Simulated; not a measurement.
# NdSr15O16, PBE +U: a self-consistent calculation at fixed positions

Program: an electronic-structure code (development build), plane waves with its own PAW datasets. The cell is a crystal's, with a point defect. It was generated, and needn't be a real material.

## Input

Lengths are in Å, energies in eV and positions fractional. Keys for the starting density, mixing and convergence are left out.

```yaml
crystal:
  lattice:
    - [-5.19321298, 5.19321298, 5.19321298]
    - [5.19321298, -5.19321298, 5.19321298]
    - [5.19321298, 5.19321298, -5.19321298]
  atoms:
    - { symbol: Nd, position: [0.0, 0.0, 0.0], spin: 3.0 }
    - { symbol: Sr, position: [0.0, 0.25, 0.75] }
    - { symbol: Sr, position: [0.0, 0.5, 0.5] }
    - { symbol: Sr, position: [0.0, 0.75, 0.25] }
    - { symbol: Sr, position: [0.25, 0.0, 0.75] }
    - { symbol: Sr, position: [0.25, 0.25, 0.5] }
    - { symbol: Sr, position: [0.25, 0.5, 0.25] }
    - { symbol: Sr, position: [0.25, 0.75, 0.0] }
    - { symbol: Sr, position: [0.5, 0.0, 0.5] }
    - { symbol: Sr, position: [0.5, 0.25, 0.25] }
    - { symbol: Sr, position: [0.5, 0.5, 0.0] }
    - { symbol: Sr, position: [0.5, 0.75, 0.75] }
    - { symbol: Sr, position: [0.75, 0.0, 0.25] }
    - { symbol: Sr, position: [0.75, 0.25, 0.0] }
    - { symbol: Sr, position: [0.75, 0.5, 0.75] }
    - { symbol: Sr, position: [0.75, 0.75, 0.5] }
    - { symbol: O, position: [0.5, 0.5, 0.5] }
    - { symbol: O, position: [0.5, 0.75, 0.25] }
    - { symbol: O, position: [0.5, 0.0, 0.0] }
    - { symbol: O, position: [0.5, 0.25, 0.75] }
    - { symbol: O, position: [0.75, 0.5, 0.25] }
    - { symbol: O, position: [0.75, 0.75, 0.0] }
    - { symbol: O, position: [0.75, 0.0, 0.75] }
    - { symbol: O, position: [0.75, 0.25, 0.5] }
    - { symbol: O, position: [0.0, 0.5, 0.0] }
    - { symbol: O, position: [0.0, 0.75, 0.75] }
    - { symbol: O, position: [0.0, 0.0, 0.5] }
    - { symbol: O, position: [0.0, 0.25, 0.25] }
    - { symbol: O, position: [0.25, 0.5, 0.75] }
    - { symbol: O, position: [0.25, 0.75, 0.5] }
    - { symbol: O, position: [0.25, 0.0, 0.25] }
    - { symbol: O, position: [0.25, 0.25, 0.0] }
kpoints:
  mp_grid: { grid: [3, 3, 3], shift: [0.5, 0.5, 0.5] }
magnetization:
  spin_polarized: true
scf:
  occupations: { method: fermi_dirac, width: 0.0229 }
hamiltonian:
  pseudopotentials: { kind: paw }
  xc: pbe
  hubbard:
    projectors: all-electron-ortho-atomic
    sites: [{ species: Nd, l: f, u_eff: 5.57 }]
basis:
  ecutwfc: 420
total_charge: 1
```

## Result

- Free energy: -69630.5605 eV per cell, -2175.9550 eV per atom (its zero depends on the PAW datasets)
- Energy extrapolated to zero smearing: -69630.5605 eV per cell
- Valence electrons: 259
- k-points at the start of the run: 4
- Spin: collinear

Electrons near each atom are the smooth valence density's integral over a sphere (radii in Å: Nd 1.40, Sr 1.40, O 0.95). The spheres may overlap, only waves up to 11 Å⁻¹ are summed, and the values aren't ionic charges. The spin moments are the program's own, from other spheres that don't overlap.

| Atom | Electrons | Spin moment, μB |
|---|---|---|
| Nd 1 | 11.35 | 2.95 |
| Sr 2 | 8.12 | 0.00 |
| Sr 3 | 8.12 | 0.00 |
| Sr 4 | 8.12 | 0.00 |
| Sr 5 | 8.12 | 0.00 |
| Sr 6 | 8.12 | 0.00 |
| Sr 7 | 8.12 | 0.00 |
| Sr 8 | 8.12 | 0.00 |
| Sr 9 | 8.12 | 0.00 |
| Sr 10 | 8.12 | 0.00 |
| Sr 11 | 8.12 | 0.00 |
| Sr 12 | 8.12 | 0.00 |
| Sr 13 | 8.12 | 0.00 |
| Sr 14 | 8.12 | 0.00 |
| Sr 15 | 8.12 | 0.00 |
| Sr 16 | 8.12 | 0.00 |
| O 17 | 5.61 | 0.00 |
| O 18 | 5.61 | 0.00 |
| O 19 | 5.61 | 0.00 |
| O 20 | 5.61 | 0.00 |
| O 21 | 5.61 | 0.00 |
| O 22 | 5.61 | -0.01 |
| O 23 | 5.61 | -0.01 |
| O 24 | 5.61 | 0.00 |
| O 25 | 5.61 | 0.00 |
| O 26 | 5.61 | -0.01 |
| O 27 | 5.61 | 0.00 |
| O 28 | 5.61 | -0.01 |
| O 29 | 5.61 | 0.00 |
| O 30 | 5.61 | 0.00 |
| O 31 | 5.61 | -0.01 |
| O 32 | 5.61 | -0.01 |

Eigenvalues of the Hubbard occupation matrices (spin up; spin down):

- Nd 1 4f: 0.00 0.02 0.02 0.02 1.00 1.00 1.00; 0.00 0.00 0.00 0.00 0.01 0.01 0.01

Long-wave Fourier components of the smooth valence density, as its integral over the cell times exp(-iG·r), in electrons:

| h k l | d, Å | Re | Im |
|---|---|---|---|
| 0 0 1 | 7.344 | 3.33 | 0.00 |
| 0 1 0 | 7.344 | 3.33 | 0.00 |
| 0 1 -1 | 7.344 | 3.33 | 0.00 |
| 1 0 0 | 7.344 | 3.33 | 0.00 |
| 1 0 -1 | 7.344 | 3.33 | 0.00 |
| 1 -1 0 | 7.344 | 3.33 | 0.00 |
| 1 1 -1 | 5.193 | 2.82 | 0.00 |
| 1 -1 1 | 5.193 | 2.82 | 0.00 |
| 1 -1 -1 | 5.193 | 2.82 | 0.00 |
| 0 1 1 | 4.240 | 2.68 | 0.00 |
| 0 1 -2 | 4.240 | 2.68 | 0.00 |
| 0 2 -1 | 4.240 | 2.68 | 0.00 |
| 1 0 1 | 4.240 | 2.68 | 0.00 |
| 1 0 -2 | 4.240 | 2.68 | 0.00 |

This state isn't known to be the ground state. An open f shell has many self-consistent states, and a run often ends in a higher one.
